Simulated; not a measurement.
# Au2CaGa2, r2SCAN: a self-consistent calculation at fixed positions

Program: an electronic-structure code (development build), plane waves with its own PAW datasets. The cell is a known structure type with other elements put in, at an estimated volume. It was generated, and needn't be a real material.

## Input

Lengths are in Å, energies in eV and positions fractional. Keys for the starting density, mixing and convergence are left out.

```yaml
crystal:
  lattice:
    - [2.10011, 3.637497, 0.0]
    - [-2.10011, 3.637497, 0.0]
    - [0.0, 0.0, 6.904782]
  atoms:
    - { symbol: Au, position: [0.3333, 0.3334, 0.6369] }
    - { symbol: Au, position: [0.6667, 0.6666, 0.3631] }
    - { symbol: Ca, position: [0.0, 0.0, 0.0] }
    - { symbol: Ga, position: [0.3333, 0.3334, 0.2405] }
    - { symbol: Ga, position: [0.6667, 0.6666, 0.7595] }
kpoints:
  mp_grid: { grid: [5, 5, 3], shift: [0.0, 0.0, 0.5] }
magnetization:
  spin_polarized: false
scf:
  occupations: { method: fermi_dirac }
  lower_state_search: "off"
hamiltonian:
  pseudopotentials: { kind: paw }
  xc: r2scan
basis:
  ecutwfc: 500
```

## Result

- Free energy: -35730.9928 eV per cell, -7146.1986 eV per atom (its zero depends on the PAW datasets)
- Energy extrapolated to zero smearing: -35730.9658 eV per cell
- Valence electrons: 74
- k-points at the start of the run: 24
- Spin: not polarised

Electrons near each atom are the smooth valence density's integral over a sphere (radii in Å: Au 1.40, Ca 1.40, Ga 1.40). The spheres may overlap, only waves up to 11 Å⁻¹ are summed, and the values aren't ionic charges.

| Atom | Electrons |
|---|---|
| Au 1 | 17.95 |
| Au 2 | 17.95 |
| Ca 3 | 8.45 |
| Ga 4 | 12.19 |
| Ga 5 | 12.19 |

Long-wave Fourier components of the smooth valence density, as its integral over the cell times exp(-iG·r), in electrons:

| h k l | d, Å | Re | Im |
|---|---|---|---|
| 0 0 1 | 6.905 | -12.4 | 0.00 |
| 0 1 0 | 3.638 | -17.1 | 0.00 |
| 1 1 0 | 3.638 | -17.1 | 0.00 |
| 1 0 0 | 3.638 | -17.1 | 0.00 |
| 0 0 2 | 3.452 | -17.1 | 0.00 |
| 0 1 1 | 3.218 | 13.4 | 0.00 |
| 0 1 -1 | 3.218 | 13.3 | 0.00 |
| 1 1 1 | 3.218 | 13.3 | 0.00 |
| 1 1 -1 | 3.218 | 13.4 | 0.00 |
| 1 0 1 | 3.218 | 13.4 | 0.00 |
| 1 0 -1 | 3.218 | 13.3 | 0.00 |
| 0 1 2 | 2.504 | -4.02 | 0.00 |
| 0 1 -2 | 2.504 | 32.7 | 0.00 |
| 1 1 2 | 2.504 | 32.7 | 0.00 |

This state isn't known to be the ground state.
